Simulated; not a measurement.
# Ag8Te4, BLYP: a self-consistent calculation at fixed positions

Program: an electronic-structure code (development build), plane waves with its own PAW datasets. The cell is a slab in vacuum. It was generated, and needn't be a real material.

## Input

Lengths are in Å, energies in eV and positions fractional. Keys for the starting density, mixing and convergence are left out.

```yaml
crystal:
  lattice:
    - [8.114956, 0.0, 0.0]
    - [3.366743, 7.21764, 0.0]
    - [0.0, 0.0, 16.803087]
  atoms:
    - { symbol: Ag, position: [0.360255, 0.654206, 0.032711] }
    - { symbol: Ag, position: [0.157319, 0.821721, 0.176183] }
    - { symbol: Ag, position: [0.621808, 0.352288, 0.224515] }
    - { symbol: Ag, position: [0.874576, 0.145801, 0.093299] }
    - { symbol: Ag, position: [0.987715, 0.313971, 0.227931] }
    - { symbol: Ag, position: [0.50717, 0.161808, 0.094553] }
    - { symbol: Ag, position: [0.993999, 0.656933, 0.041705] }
    - { symbol: Ag, position: [0.493888, 0.840667, 0.182726] }
    - { symbol: Te, position: [0.255024, 0.047183, 0.043798] }
    - { symbol: Te, position: [0.269223, 0.466693, 0.181726] }
    - { symbol: Te, position: [0.781257, 0.96764, 0.216313] }
    - { symbol: Te, position: [0.726159, 0.533136, 0.087699] }
kpoints:
  mp_grid: { grid: [3, 3, 1], shift: [0.5, 0.0, 0.0] }
magnetization:
  spin_polarized: false
scf:
  occupations: { method: gaussian, width: 0.0465 }
  lower_state_search: "off"
hamiltonian:
  pseudopotentials: { kind: paw }
  xc: blyp
basis:
  ecutwfc: 420
```

## Result

- Free energy: -88832.7554 eV per cell, -7402.7296 eV per atom (its zero depends on the PAW datasets)
- Energy extrapolated to zero smearing: -88832.7554 eV per cell
- Valence electrons: 216
- k-points at the start of the run: 5
- Spin: not polarised

Electrons near each atom are the smooth valence density's integral over a sphere (radii in Å: Ag 1.40, Te 1.40). The spheres may overlap, only waves up to 11 Å⁻¹ are summed, and the values aren't ionic charges.

| Atom | Electrons |
|---|---|
| Ag 1 | 17.94 |
| Ag 2 | 18.08 |
| Ag 3 | 18.04 |
| Ag 4 | 18.03 |
| Ag 5 | 17.84 |
| Ag 6 | 18.03 |
| Ag 7 | 17.86 |
| Ag 8 | 17.94 |
| Te 9 | 14.06 |
| Te 10 | 14.15 |
| Te 11 | 14.09 |
| Te 12 | 14.10 |

Long-wave Fourier components of the smooth valence density, as the integral over the cell of the density times exp(-iG·r), in electrons:

| h k l | d, Å | Re | Im |
|---|---|---|---|
| 0 0 1 | 16.803 | 127 | -142 |
| 0 0 2 | 8.402 | -15.1 | -126 |
| 1 0 0 | 7.354 | -3.42 | -1.76 |
| 0 1 0 | 7.218 | -0.24 | -0.68 |
| 1 1 0 | 6.779 | 29.2 | -0.16 |
| 1 0 1 | 6.737 | 5.51 | -7.56 |
| 1 0 -1 | 6.737 | -11.7 | -14.1 |
| 0 1 1 | 6.632 | -10.3 | 8.52 |
| 0 1 -1 | 6.632 | 11.4 | 12.8 |
| 1 1 1 | 6.287 | 15.8 | -21.7 |
| 1 1 -1 | 6.287 | 13.5 | 20.9 |
| 0 0 3 | 5.601 | -40.9 | -24.9 |
| 1 0 2 | 5.534 | 0.66 | -11.5 |
| 1 0 -2 | 5.534 | 2.07 | -25.5 |

This state isn't known to be the ground state.
